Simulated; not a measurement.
# BaSnAg2Se4, BLYP: a self-consistent calculation at fixed positions

Program: an electronic-structure code (development build), plane waves with its own PAW datasets. The cell is a known structure type with other elements put in, at an estimated volume, with no exact symmetry. It was generated, and needn't be a real material.

## Input

Lengths are in Å, energies in eV and positions fractional. Keys for the starting density, mixing and convergence are left out.

```yaml
crystal:
  lattice:
    - [-3.58474727, 4.26611876, 3.5639944]
    - [3.78437892, -4.16296635, 3.64941715]
    - [3.56363118, 4.14442635, -3.44183316]
  atoms:
    - { symbol: Ba, position: [0.048538, 0.039881, 0.003749] }
    - { symbol: Sn, position: [0.443563, 0.011692, 0.548656] }
    - { symbol: Ag, position: [0.26819, 0.530472, 0.744335] }
    - { symbol: Ag, position: [0.775516, 0.533461, 0.2854] }
    - { symbol: Se, position: [0.518189, 0.351598, 0.51638] }
    - { symbol: Se, position: [0.880696, 0.990469, 0.504585] }
    - { symbol: Se, position: [0.571812, 0.987514, 0.835433] }
    - { symbol: Se, position: [0.139263, 0.618059, 0.173109] }
kpoints:
  mp_grid: { grid: [3, 4, 3], shift: [0.0, 0.5, 0.0] }
magnetization:
  spin_polarized: false
scf:
  occupations: { method: fermi_dirac }
  lower_state_search: "off"
hamiltonian:
  pseudopotentials: { kind: paw }
  xc: blyp
basis:
  ecutwfc: 420
```

## Result

- Free energy: -49141.2145 eV per cell, -6142.6518 eV per atom (its zero depends on the PAW datasets)
- Energy extrapolated to zero smearing: -49141.2124 eV per cell
- Valence electrons: 126
- k-points at the start of the run: 18
- Spin: not polarised

Electrons near each atom are the smooth valence density's integral over a sphere (radii in Å: Ba 1.40, Sn 1.40, Ag 1.40, Se 1.40). The spheres may overlap, only waves up to 11 Å⁻¹ are summed, and the values aren't ionic charges.

| Atom | Electrons |
|---|---|
| Ba 1 | 7.37 |
| Sn 2 | 13.09 |
| Ag 3 | 17.93 |
| Ag 4 | 18.07 |
| Se 5 | 15.33 |
| Se 6 | 15.07 |
| Se 7 | 15.74 |
| Se 8 | 15.16 |

Long-wave Fourier components of the smooth valence density, as its integral over the cell times exp(-iG·r), in electrons:

| h k l | d, Å | Re | Im |
|---|---|---|---|
| 1 0 0 | 5.550 | -10.7 | 0.46 |
| 1 -1 0 | 5.546 | -12.2 | 0.71 |
| 0 0 1 | 5.512 | -22.8 | 5.09 |
| 0 1 -1 | 5.393 | -12.6 | -9.90 |
| 0 1 0 | 5.291 | -5.20 | 4.24 |
| 1 0 -1 | 5.003 | -1.07 | 13.1 |
| 1 -1 1 | 4.204 | -46.1 | 11.5 |
| 1 -1 -1 | 3.670 | 16.1 | 14.6 |
| 1 1 -1 | 3.601 | 11.0 | -4.68 |
| 1 0 1 | 3.319 | 26.9 | -34.4 |
| 1 -2 1 | 3.265 | 22.9 | -19.8 |
| 2 -1 0 | 3.258 | 33.8 | 24.9 |
| 0 1 -2 | 3.180 | 36.8 | -27.4 |
| 0 1 1 | 3.118 | 3.38 | 30.0 |

This state isn't known to be the ground state.
